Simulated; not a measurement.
# Mg6N2F6, BLYP: a self-consistent calculation at fixed positions

Program: an electronic-structure code (development build), plane waves with its own PAW datasets. The cell is a slab in vacuum. It was generated, and needn't be a real material.

## Input

Lengths are in Å, energies in eV and positions fractional. Keys for the starting density, mixing and convergence are left out.

```yaml
crystal:
  lattice:
    - [4.329861, 0.0, 0.0]
    - [0.001097, -4.33744, 0.0]
    - [0.0, 0.0, 15.752961]
  atoms:
    - { symbol: Mg, position: [0.48878, 5.5e-05, 0.064744] }
    - { symbol: Mg, position: [0.513752, 0.987522, 0.331527] }
    - { symbol: Mg, position: [0.024807, 0.493231, 0.069118] }
    - { symbol: Mg, position: [0.001104, 0.479669, 0.34515] }
    - { symbol: Mg, position: [0.480128, 0.497739, 0.204716] }
    - { symbol: Mg, position: [0.476742, 0.496554, 0.481942] }
    - { symbol: "N", position: [0.519973, 0.501031, 0.06218] }
    - { symbol: "N", position: [0.480172, 0.48487, 0.340193] }
    - { symbol: F, position: [0.994271, 0.502669, 0.200249] }
    - { symbol: F, position: [0.990663, 0.5037, 0.476021] }
    - { symbol: F, position: [0.502157, 0.000404, 0.20873] }
    - { symbol: F, position: [0.46738, 0.977804, 0.480334] }
    - { symbol: F, position: [0.984684, 0.003524, 0.069094] }
    - { symbol: F, position: [0.970398, 0.973931, 0.343434] }
kpoints:
  mp_grid: { grid: [4, 4, 1], shift: [0.0, 0.5, 0.0] }
magnetization:
  spin_polarized: false
scf:
  occupations: { method: fermi_dirac, width: 0.0806 }
  lower_state_search: "off"
hamiltonian:
  pseudopotentials: { kind: paw }
  xc: blyp
basis:
  ecutwfc: 420
```

## Result

- Free energy: -17215.3956 eV per cell, -1229.6711 eV per atom (its zero depends on the PAW datasets)
- Energy extrapolated to zero smearing: -17215.3956 eV per cell
- Valence electrons: 112
- k-points at the start of the run: 8
- Spin: not polarised

Electrons near each atom are the smooth valence density's integral over a sphere (radii in Å: Mg 1.40, N 1.02, F 0.96). The spheres may overlap, only waves up to 11 Å⁻¹ are summed, and the values aren't ionic charges.

| Atom | Electrons |
|---|---|
| Mg 1 | 9.17 |
| Mg 2 | 9.55 |
| Mg 3 | 9.28 |
| Mg 4 | 9.37 |
| Mg 5 | 9.34 |
| Mg 6 | 8.99 |
| N 7 | 4.81 |
| N 8 | 4.93 |
| F 9 | 6.75 |
| F 10 | 6.72 |
| F 11 | 6.77 |
| F 12 | 6.69 |
| F 13 | 6.74 |
| F 14 | 6.76 |

Long-wave Fourier components of the smooth valence density, as its integral over the cell times exp(-iG·r), in electrons:

| h k l | d, Å | Re | Im |
|---|---|---|---|
| 0 0 1 | 15.753 | -4.89 | -65.3 |
| 0 0 2 | 7.877 | 10.2 | -1.64 |
| 0 0 3 | 5.251 | 0.38 | -24.4 |
| 0 1 0 | 4.337 | -12.6 | 0.60 |
| 1 0 0 | 4.330 | -12.3 | -2.18 |
| 0 1 1 | 4.182 | 6.36 | 4.87 |
| 0 1 -1 | 4.182 | 6.19 | -7.58 |
| 1 0 1 | 4.175 | 5.27 | 6.97 |
| 1 0 -1 | 4.175 | 5.53 | -5.69 |
| 0 0 4 | 3.938 | 6.73 | -17.9 |
| 0 1 2 | 3.799 | -2.43 | 2.68 |
| 0 1 -2 | 3.799 | -1.03 | -1.88 |
| 1 0 2 | 3.794 | -0.79 | 0.16 |
| 1 0 -2 | 3.794 | 2.16 | -4.81 |

This state isn't known to be the ground state.
